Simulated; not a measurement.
# Fe2K2S4, r2SCAN: a self-consistent calculation at fixed positions

Program: an electronic-structure code (development build), plane waves with its own PAW datasets. The cell matches entry 1008340 of the Crystallography Open Database, at 0.991 times its volume per atom.

## Input

Lengths are in Å, energies in eV and positions fractional. Keys for the starting density, mixing and convergence are left out.

```yaml
crystal:
  lattice:
    - [3.503332, 5.583498, 0.0]
    - [3.503332, -5.583498, 0.0]
    - [2.12473, 0.0, -4.933567]
  atoms:
    - { symbol: Fe, position: [0.999, 0.001, 0.75] }
    - { symbol: Fe, position: [0.001, 0.999, 0.25] }
    - { symbol: K, position: [0.35, 0.65, 0.75] }
    - { symbol: K, position: [0.65, 0.35, 0.25] }
    - { symbol: S, position: [0.313, 0.083, 0.878] }
    - { symbol: S, position: [0.917, 0.687, 0.622] }
    - { symbol: S, position: [0.687, 0.917, 0.122] }
    - { symbol: S, position: [0.083, 0.313, 0.378] }
kpoints:
  mp_grid: { grid: [3, 3, 4], shift: [0.0, 0.0, 0.0] }
magnetization:
  spin_polarized: false
scf:
  occupations: { method: fermi_dirac }
  lower_state_search: "off"
hamiltonian:
  pseudopotentials: { kind: paw }
  xc: r2scan
basis:
  ecutwfc: 500
```

## Result

- Free energy: -15685.0365 eV per cell, -1960.6296 eV per atom (its zero depends on the PAW datasets)
- Energy extrapolated to zero smearing: -15684.8936 eV per cell
- Valence electrons: 74
- k-points at the start of the run: 14
- Spin: not polarised

Electrons near each atom are the smooth valence density's integral over a sphere (radii in Å: Fe 1.40, K 1.40, S 1.32). The spheres may overlap, only waves up to 11 Å⁻¹ are summed, and the values aren't ionic charges.

| Atom | Electrons |
|---|---|
| Fe 1 | 15.95 |
| Fe 2 | 15.95 |
| K 3 | 7.83 |
| K 4 | 7.83 |
| S 5 | 5.34 |
| S 6 | 5.34 |
| S 7 | 5.34 |
| S 8 | 5.34 |

Long-wave Fourier components of the smooth valence density, as its integral over the cell times exp(-iG·r), in electrons:

| h k l | d, Å | Re | Im |
|---|---|---|---|
| 1 -1 0 | 5.583 | 26.5 | 0.00 |
| 1 0 0 | 5.576 | 24.6 | 0.00 |
| 0 1 0 | 5.576 | 24.6 | 0.00 |
| 0 1 1 | 4.549 | -5.41 | 0.00 |
| 1 0 1 | 4.549 | 5.41 | 0.00 |
| 1 -1 1 | 3.697 | -1.85 | 0.00 |
| 1 -1 -1 | 3.697 | 1.85 | 0.00 |
| 2 -1 0 | 3.222 | 31.6 | 0.00 |
| 1 -2 0 | 3.222 | 31.6 | 0.00 |
| 1 1 0 | 3.218 | 25.1 | 0.00 |
| 1 0 -1 | 3.192 | -15.4 | 0.00 |
| 0 1 -1 | 3.192 | 15.4 | 0.00 |
| 2 -1 1 | 2.982 | -1.21 | 0.00 |
| 1 -2 -1 | 2.982 | 1.21 | 0.00 |

This state isn't known to be the ground state.
